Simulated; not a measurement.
# O4F4Sb4, a composed functional: a self-consistent calculation at fixed positions

Program: an electronic-structure code (development build), plane waves with its own PAW datasets. The cell is strained, with displaced atoms. It was generated, and needn't be a real material.

## Input

Lengths are in Å, energies in eV and positions fractional. Keys for the starting density, mixing and convergence are left out.

```yaml
crystal:
  lattice:
    - [9.042389, 0.036135, 0.018293]
    - [0.016693, 4.147805, -0.007785]
    - [0.011304, -0.010414, 5.502421]
  atoms:
    - { symbol: O, position: [0.09568, 0.747431, 0.091319] }
    - { symbol: O, position: [0.447378, 0.265059, 0.625907] }
    - { symbol: O, position: [0.536445, 0.766589, 0.366972] }
    - { symbol: O, position: [0.964109, 0.263082, 0.93722] }
    - { symbol: F, position: [0.253583, 0.259552, 0.096692] }
    - { symbol: F, position: [0.245081, 0.760826, 0.580436] }
    - { symbol: F, position: [0.768848, 0.236059, 0.470739] }
    - { symbol: F, position: [0.732739, 0.723765, 0.979419] }
    - { symbol: Sb, position: [0.073375, 0.273119, 0.23736] }
    - { symbol: Sb, position: [0.442059, 0.723204, 0.730628] }
    - { symbol: Sb, position: [0.574208, 0.304286, 0.279617] }
    - { symbol: Sb, position: [0.911684, 0.788993, 0.78677] }
kpoints:
  mp_grid: { grid: [2, 4, 3], shift: [0.0, 0.5, 0.5] }
magnetization:
  spin_polarized: false
scf:
  occupations: { method: gaussian, width: 0.0731 }
  lower_state_search: "off"
hamiltonian:
  pseudopotentials: { kind: paw }
  xc:
    exchange: { pbe: { weight: 1.0, kappa: 0.942, mu: 0.2739 } }
    correlation: lyp
basis:
  ecutwfc: 420
```

## Result

- Free energy: -31672.1946 eV per cell, -2639.3495 eV per atom (its zero depends on the PAW datasets)
- Energy extrapolated to zero smearing: -31672.1946 eV per cell
- Valence electrons: 112
- k-points at the start of the run: 12
- Spin: not polarised

Electrons near each atom are the smooth valence density's integral over a sphere (radii in Å: O 0.95, F 0.96, Sb 1.40). The spheres may overlap, only waves up to 11 Å⁻¹ are summed, and the values aren't ionic charges.

| Atom | Electrons |
|---|---|
| O 1 | 5.62 |
| O 2 | 5.72 |
| O 3 | 5.73 |
| O 4 | 5.75 |
| F 5 | 6.81 |
| F 6 | 6.71 |
| F 7 | 6.69 |
| F 8 | 6.73 |
| Sb 9 | 13.62 |
| Sb 10 | 13.18 |
| Sb 11 | 13.03 |
| Sb 12 | 12.93 |

Long-wave Fourier components of the smooth valence density, as its integral over the cell times exp(-iG·r), in electrons:

| h k l | d, Å | Re | Im |
|---|---|---|---|
| 1 0 0 | 9.042 | -1.65 | -0.37 |
| 0 0 1 | 5.502 | 1.90 | -2.20 |
| 1 0 1 | 4.709 | 18.1 | -1.68 |
| 1 0 -1 | 4.692 | 22.0 | 1.41 |
| 2 0 0 | 4.521 | 17.8 | -2.25 |
| 0 1 0 | 4.148 | -5.18 | 0.17 |
| 1 1 0 | 3.781 | 4.55 | -2.69 |
| 1 -1 0 | 3.759 | 5.50 | 4.16 |
| 2 0 1 | 3.500 | -37.0 | -1.72 |
| 2 0 -1 | 3.486 | 36.2 | -3.51 |
| 0 1 -1 | 3.318 | 31.3 | -1.20 |
| 0 1 1 | 3.306 | -33.8 | 7.64 |
| 1 1 -1 | 3.119 | -14.4 | -4.72 |
| 1 1 1 | 3.114 | -22.3 | 3.08 |

This state isn't known to be the ground state.
